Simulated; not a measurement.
# Au2SrSi2, PBE: a self-consistent calculation at fixed positions

Program: an electronic-structure code (development build), plane waves with its own PAW datasets. The cell is strained, with displaced atoms. It was generated, and needn't be a real material.

## Input

Lengths are in Å, energies in eV and positions fractional. Keys for the starting density, mixing and convergence are left out.

```yaml
crystal:
  lattice:
    - [0.029246, 4.192612, 0.00804]
    - [4.442971, 0.029246, 0.025691]
    - [2.206303, 2.101602, -4.977286]
  atoms:
    - { symbol: Au, position: [0.766123, 0.260644, 0.496243] }
    - { symbol: Au, position: [0.25892, 0.754766, 0.491691] }
    - { symbol: Sr, position: [0.998913, 0.99723, 0.995952] }
    - { symbol: Si, position: [0.36517, 0.359735, 0.267464] }
    - { symbol: Si, position: [0.646289, 0.648248, 0.724749] }
kpoints:
  mp_grid: { grid: [5, 5, 4], shift: [0.0, 0.0, 0.5] }
magnetization:
  spin_polarized: false
scf:
  occupations: { method: fermi_dirac }
  lower_state_search: "off"
hamiltonian:
  pseudopotentials: { kind: paw }
  xc: pbe
basis:
  ecutwfc: 420
```

## Result

- Free energy: -31116.0997 eV per cell, -6223.2199 eV per atom (its zero depends on the PAW datasets)
- Energy extrapolated to zero smearing: -31116.0708 eV per cell
- Valence electrons: 56
- k-points at the start of the run: 50
- Spin: not polarised

Electrons near each atom are the smooth valence density's integral over a sphere (radii in Å: Au 1.40, Sr 1.40, Si 1.40). The spheres may overlap, only waves up to 11 Å⁻¹ are summed, and the values aren't ionic charges.

| Atom | Electrons |
|---|---|
| Au 1 | 18.21 |
| Au 2 | 18.21 |
| Sr 3 | 8.13 |
| Si 4 | 3.71 |
| Si 5 | 3.68 |

Long-wave Fourier components of the smooth valence density, as its integral over the cell times exp(-iG·r), in electrons:

| h k l | d, Å | Re | Im |
|---|---|---|---|
| 0 0 1 | 4.994 | -24.9 | -1.03 |
| 0 1 0 | 4.077 | 3.25 | 0.20 |
| 0 1 1 | 4.042 | 4.37 | 0.26 |
| 1 0 0 | 3.871 | 4.28 | 0.08 |
| 1 0 1 | 3.861 | 2.42 | 0.27 |
| 1 1 1 | 3.070 | -16.7 | 2.29 |
| 1 -1 0 | 3.029 | -16.8 | 0.65 |
| 0 1 -1 | 2.679 | 5.30 | -0.10 |
| 0 1 2 | 2.649 | 4.02 | 0.27 |
| 1 1 0 | 2.628 | 23.9 | -2.50 |
| 1 0 -1 | 2.612 | 4.71 | -0.11 |
| 1 1 2 | 2.603 | 23.9 | -0.77 |
| 1 0 2 | 2.603 | 5.84 | 0.23 |
| 1 -1 1 | 2.596 | 23.8 | 0.20 |

This state isn't known to be the ground state.
